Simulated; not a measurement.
# In2Yb2, r2SCAN: a self-consistent calculation at fixed positions

Program: an electronic-structure code (development build), plane waves with its own PAW datasets. The cell is a known structure type with other elements put in, at an estimated volume. It was generated, and needn't be a real material.

## Input

Lengths are in Å, energies in eV and positions fractional. Keys for the starting density, mixing and convergence are left out.

```yaml
crystal:
  lattice:
    - [4.888344, 0.0, 0.0]
    - [0.0, 4.888344, 0.0]
    - [0.0, 0.0, 4.687687]
  atoms:
    - { symbol: In, position: [0.0, 0.5, 0.5] }
    - { symbol: In, position: [0.5, 0.0, 0.5] }
    - { symbol: Yb, position: [0.0, 0.0, 0.0] }
    - { symbol: Yb, position: [0.5, 0.5, 0.0] }
kpoints:
  mp_grid: { grid: [4, 4, 4], shift: [0.5, 0.5, 0.0] }
magnetization:
  spin_polarized: false
scf:
  occupations: { method: fermi_dirac, width: 0.0442 }
  lower_state_search: standard
hamiltonian:
  pseudopotentials: { kind: paw }
  xc: r2scan
basis:
  ecutwfc: 500
```

## Result

- Free energy: -38837.6088 eV per cell, -9709.4022 eV per atom (its zero depends on the PAW datasets)
- Energy extrapolated to zero smearing: -38837.5992 eV per cell
- Valence electrons: 74
- k-points at the start of the run: 9
- Spin: not polarised

Electrons near each atom are the smooth valence density's integral over a sphere (radii in Å: In 1.40, Yb 1.40). The spheres may overlap, only waves up to 11 Å⁻¹ are summed, and the values aren't ionic charges.

| Atom | Electrons |
|---|---|
| In 1 | 11.46 |
| In 2 | 11.46 |
| Yb 3 | 22.01 |
| Yb 4 | 22.01 |

Long-wave Fourier components of the smooth valence density, as the integral over the cell of the density times exp(-iG·r), in electrons:

| h k l | d, Å | Re | Im |
|---|---|---|---|
| 0 0 1 | 4.688 | 19.7 | 0.00 |
| 1 1 0 | 3.457 | 18.3 | 0.00 |
| 1 -1 0 | 3.457 | 18.3 | 0.00 |
| 1 1 1 | 2.782 | 45.4 | 0.00 |
| 1 1 -1 | 2.782 | 45.4 | 0.00 |
| 1 -1 1 | 2.782 | 45.4 | 0.00 |
| 1 -1 -1 | 2.782 | 45.4 | 0.00 |
| 0 2 0 | 2.444 | 41.1 | 0.00 |
| 2 0 0 | 2.444 | 41.1 | 0.00 |
| 0 0 2 | 2.344 | 39.2 | 0.00 |
| 0 2 1 | 2.167 | 15.6 | 0.00 |
| 0 2 -1 | 2.167 | 15.6 | 0.00 |
| 2 0 1 | 2.167 | 15.6 | 0.00 |
| 2 0 -1 | 2.167 | 15.6 | 0.00 |

This state isn't known to be the ground state.
